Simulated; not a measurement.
# S8Tl6Si2, r2SCAN: a self-consistent calculation at fixed positions

Program: an electronic-structure code (development build), plane waves with its own PAW datasets. The cell is a known structure type with other elements put in, at an estimated volume, with no exact symmetry. It was generated, and needn't be a real material.

## Input

Lengths are in Å, energies in eV and positions fractional. Keys for the starting density, mixing and convergence are left out.

```yaml
crystal:
  lattice:
    - [6.138938, 0.0, 0.0]
    - [-1.496445, 6.033292, 0.0]
    - [-1.683495, -1.359611, 11.168618]
  atoms:
    - { symbol: S, position: [0.5217, 0.0595, 0.0585] }
    - { symbol: Tl, position: [0.0283, 0.9561, 0.4814] }
    - { symbol: Si, position: [0.8218, 0.2758, 0.7325] }
    - { symbol: S, position: [0.992, 0.4545, 0.5863] }
    - { symbol: Tl, position: [0.5613, 0.5066, 0.9806] }
    - { symbol: Tl, position: [0.4843, 0.5097, 0.492] }
    - { symbol: S, position: [0.0815, 0.2003, 0.2567] }
    - { symbol: S, position: [0.8232, 0.9024, 0.7224] }
    - { symbol: Tl, position: [0.9792, 0.9892, 0.0042] }
    - { symbol: Si, position: [0.7066, 0.2268, 0.2475] }
    - { symbol: S, position: [0.5549, 0.0473, 0.3924] }
    - { symbol: S, position: [0.0262, 0.436, 0.9171] }
    - { symbol: S, position: [0.7113, 0.5909, 0.2672] }
    - { symbol: Tl, position: [0.2305, 0.688, 0.2] }
    - { symbol: S, position: [0.4593, 0.296, 0.7159] }
    - { symbol: Tl, position: [0.3156, 0.804, 0.7755] }
kpoints:
  mp_grid: { grid: [3, 3, 2], shift: [0.0, 0.5, 0.0] }
magnetization:
  spin_polarized: false
scf:
  occupations: { method: fermi_dirac }
  lower_state_search: "off"
hamiltonian:
  pseudopotentials: { kind: paw }
  xc: r2scan
basis:
  ecutwfc: 500
```

## Result

- Free energy: -77283.5287 eV per cell, -4830.2205 eV per atom (its zero depends on the PAW datasets)
- Energy extrapolated to zero smearing: -77283.3946 eV per cell
- Valence electrons: 134
- k-points at the start of the run: 10
- Spin: not polarised

Electrons near each atom are the smooth valence density's integral over a sphere (radii in Å: S 1.32, Tl 1.40, Si 1.40). The spheres may overlap, only waves up to 11 Å⁻¹ are summed, and the values aren't ionic charges.

| Atom | Electrons |
|---|---|
| S 1 | 5.25 |
| Tl 2 | 11.13 |
| Si 3 | 3.39 |
| S 4 | 5.21 |
| Tl 5 | 11.16 |
| Tl 6 | 11.14 |
| S 7 | 5.21 |
| S 8 | 5.20 |
| Tl 9 | 11.16 |
| Si 10 | 3.40 |
| S 11 | 5.25 |
| S 12 | 5.26 |
| S 13 | 5.25 |
| Tl 14 | 11.15 |
| S 15 | 5.26 |
| Tl 16 | 11.14 |

Long-wave Fourier components of the smooth valence density, as its integral over the cell times exp(-iG·r), in electrons:

| h k l | d, Å | Re | Im |
|---|---|---|---|
| 0 0 1 | 11.169 | 3.30 | -0.47 |
| 0 1 0 | 5.989 | -0.93 | 8.95 |
| 1 0 0 | 5.869 | -1.14 | -5.57 |
| 1 0 -1 | 5.610 | 0.38 | 2.56 |
| 0 0 2 | 5.584 | 8.65 | 1.13 |
| 0 1 -1 | 5.566 | 0.87 | 1.68 |
| 0 1 1 | 5.031 | 0.23 | 2.20 |
| 1 0 1 | 4.860 | -0.03 | -1.11 |
| 1 -1 0 | 4.860 | 9.89 | -0.92 |
| 1 -1 -1 | 4.532 | -5.83 | 2.83 |
| 1 0 -2 | 4.448 | 5.00 | 13.7 |
| 1 -1 1 | 4.385 | -4.76 | 0.20 |
| 0 1 -2 | 4.355 | -1.05 | -8.69 |
| 0 1 2 | 3.858 | 0.34 | -5.33 |

This state isn't known to be the ground state.
